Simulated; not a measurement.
# P4Os2, r2SCAN: a self-consistent calculation at fixed positions

Program: an electronic-structure code (development build), plane waves with its own PAW datasets. The cell is a crystal's, with a point defect. It was generated, and needn't be a real material. It carries a charge of +1 e.

## Input

Lengths are in Å, energies in eV and positions fractional. Keys for the starting density, mixing and convergence are left out.

```yaml
crystal:
  lattice:
    - [4.959618, -0.089728, -0.142009]
    - [-0.103818, 5.830411, 0.033347]
    - [-0.081241, 0.016488, 2.919802]
  atoms:
    - { symbol: P, position: [0.990467, 0.020101, 0.986429] }
    - { symbol: Os, position: [0.487481, 0.492619, 0.502654] }
    - { symbol: P, position: [0.162211, 0.381714, 0.008339] }
    - { symbol: P, position: [0.859929, 0.64876, 0.963621] }
    - { symbol: P, position: [0.640017, 0.126557, 0.514121] }
    - { symbol: Os, position: [0.330643, 0.8567, 0.500122] }
kpoints:
  mp_grid: { grid: [4, 3, 6], shift: [0.0, 0.5, 0.5] }
magnetization:
  spin_polarized: false
scf:
  occupations: { method: fermi_dirac }
  lower_state_search: "off"
hamiltonian:
  pseudopotentials: { kind: paw }
  xc: r2scan
total_charge: 1
basis:
  ecutwfc: 500
```

## Result

- Free energy: -25845.9066 eV per cell, -4307.6511 eV per atom (its zero depends on the PAW datasets)
- Energy extrapolated to zero smearing: -25845.8750 eV per cell
- Valence electrons: 51
- k-points at the start of the run: 36
- Spin: not polarised

Electrons near each atom are the smooth valence density's integral over a sphere (radii in Å: P 1.39, Os 1.40). The spheres may overlap, only waves up to 11 Å⁻¹ are summed, and the values aren't ionic charges.

| Atom | Electrons |
|---|---|
| P 1 | 5.15 |
| Os 2 | 15.54 |
| P 3 | 5.24 |
| P 4 | 4.83 |
| P 5 | 5.16 |
| Os 6 | 15.24 |

Long-wave Fourier components of the smooth valence density, as the integral over the cell of the density times exp(-iG·r), in electrons:

| h k l | d, Å | Re | Im |
|---|---|---|---|
| 0 1 0 | 5.827 | -3.72 | 7.31 |
| 1 0 0 | 4.951 | -13.9 | -9.67 |
| 1 -1 0 | 3.841 | 1.20 | -0.73 |
| 1 1 0 | 3.709 | 12.8 | -5.53 |
| 0 0 1 | 2.916 | -14.5 | 0.72 |
| 0 2 0 | 2.914 | 8.10 | 7.54 |
| 0 1 1 | 2.618 | 1.51 | -4.92 |
| 0 1 -1 | 2.598 | 1.83 | -4.76 |
| 1 0 -1 | 2.577 | 15.0 | 6.28 |
| 1 -2 0 | 2.551 | -14.8 | 4.45 |
| 2 0 0 | 2.476 | 3.48 | 6.58 |
| 1 2 0 | 2.473 | 3.04 | -3.26 |
| 1 0 1 | 2.453 | 13.1 | 6.00 |
| 1 -1 -1 | 2.381 | 1.76 | 0.87 |

This state isn't known to be the ground state.
